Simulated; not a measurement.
# Ta8Se16Ga2, a composed functional: a self-consistent calculation at fixed positions

Program: an electronic-structure code (development build), plane waves with its own PAW datasets. The cell is a slab in vacuum. It was generated, and needn't be a real material.

## Input

Lengths are in Å, energies in eV and positions fractional. Keys for the starting density, mixing and convergence are left out.

```yaml
crystal:
  lattice:
    - [7.067146, 0.0, 0.0]
    - [3.633212, 6.197111, 0.0]
    - [0.0, 0.0, 27.30240987]
  atoms:
    - { symbol: Ta, position: [0.481202, 0.880923, 0.47341027] }
    - { symbol: Ta, position: [0.79465, 0.227852, 0.68867217] }
    - { symbol: Ta, position: [0.748303, 0.759111, 0.38398227] }
    - { symbol: Ta, position: [0.082674, 0.07767, 0.60042732] }
    - { symbol: Ta, position: [0.877494, 0.881362, 0.47370626] }
    - { symbol: Ta, position: [0.203344, 0.229357, 0.68746294] }
    - { symbol: Ta, position: [0.887858, 0.471431, 0.47730053] }
    - { symbol: Ta, position: [0.196864, 0.811782, 0.68828078] }
    - { symbol: Se, position: [0.448441, 0.905381, 0.31306463] }
    - { symbol: Se, position: [0.781764, 0.227074, 0.53069934] }
    - { symbol: Se, position: [0.087197, 0.084821, 0.42947008] }
    - { symbol: Se, position: [0.395304, 0.415257, 0.64547889] }
    - { symbol: Se, position: [0.914901, 0.898194, 0.31132783] }
    - { symbol: Se, position: [0.229109, 0.239673, 0.53080453] }
    - { symbol: Se, position: [0.897608, 0.457351, 0.31523767] }
    - { symbol: Se, position: [0.225193, 0.777042, 0.53019542] }
    - { symbol: Se, position: [0.134454, 0.569303, 0.41859674] }
    - { symbol: Se, position: [0.432118, 0.906904, 0.63616296] }
    - { symbol: Se, position: [0.425919, 0.415397, 0.32517085] }
    - { symbol: Se, position: [0.749981, 0.759369, 0.53866741] }
    - { symbol: Se, position: [0.562775, 0.567711, 0.42052272] }
    - { symbol: Se, position: [0.883067, 0.89311, 0.63716835] }
    - { symbol: Se, position: [0.576275, 0.111937, 0.4220361] }
    - { symbol: Se, position: [0.887056, 0.448952, 0.63415382] }
    - { symbol: Ga, position: [0.086874, 0.084474, 0.34196887] }
    - { symbol: Ga, position: [0.402442, 0.418045, 0.55726094] }
kpoints:
  mp_grid: { grid: [3, 3, 1], shift: [0.5, 0.5, 0.0] }
magnetization:
  spin_polarized: false
scf:
  occupations: { method: fermi_dirac }
  lower_state_search: "off"
hamiltonian:
  pseudopotentials: { kind: paw }
  xc: { exchange: r2scan, correlation: pbe }
efield:
  axis: 3
  dipole_correction: true
basis:
  ecutwfc: 500
```

## Result

- Free energy: -174766.1745 eV per cell, -6721.7759 eV per atom (its zero depends on the PAW datasets)
- Energy extrapolated to zero smearing: -174765.9003 eV per cell
- Valence electrons: 386
- k-points at the start of the run: 5
- Spin: not polarised

Electrons near each atom are the smooth valence density's integral over a sphere (radii in Å: Ta 1.40, Se 1.40, Ga 1.40). The spheres may overlap, only waves up to 11 Å⁻¹ are summed, and the values aren't ionic charges.

| Atom | Electrons |
|---|---|
| Ta 1 | 11.48 |
| Ta 2 | 11.14 |
| Ta 3 | 11.33 |
| Ta 4 | 11.52 |
| Ta 5 | 11.57 |
| Ta 6 | 11.23 |
| Ta 7 | 11.33 |
| Ta 8 | 11.17 |
| Se 9 | 15.00 |
| Se 10 | 15.32 |
| Se 11 | 15.27 |
| Se 12 | 15.30 |
| Se 13 | 14.94 |
| Se 14 | 15.38 |
| Se 15 | 14.95 |
| Se 16 | 15.33 |
| Se 17 | 15.22 |
| Se 18 | 15.46 |
| Se 19 | 14.58 |
| Se 20 | 15.57 |
| Se 21 | 15.32 |
| Se 22 | 15.33 |
| Se 23 | 15.48 |
| Se 24 | 15.39 |
| Ga 25 | 12.24 |
| Ga 26 | 12.29 |

Long-wave Fourier components of the smooth valence density, as its integral over the cell times exp(-iG·r), in electrons:

| h k l | d, Å | Re | Im |
|---|---|---|---|
| 0 0 1 | 27.302 | -277 | -4.09 |
| 0 0 2 | 13.651 | 58.7 | 0.39 |
| 0 0 3 | 9.101 | 71.2 | 5.21 |
| 0 0 4 | 6.826 | -41.0 | 1.54 |
| 0 1 0 | 6.197 | 20.4 | 1.41 |
| 1 1 0 | 6.182 | -0.34 | -14.3 |
| 1 0 0 | 6.097 | 21.9 | -1.08 |
| 0 1 1 | 6.043 | 6.90 | -2.32 |
| 0 1 -1 | 6.043 | -31.7 | -6.03 |
| 1 1 1 | 6.029 | 5.14 | 23.6 |
| 1 1 -1 | 6.029 | 2.96 | -7.40 |
| 1 0 1 | 5.950 | 4.34 | 3.02 |
| 1 0 -1 | 5.950 | -30.1 | -7.90 |
| 0 1 2 | 5.643 | -20.6 | 6.25 |

This state isn't known to be the ground state.
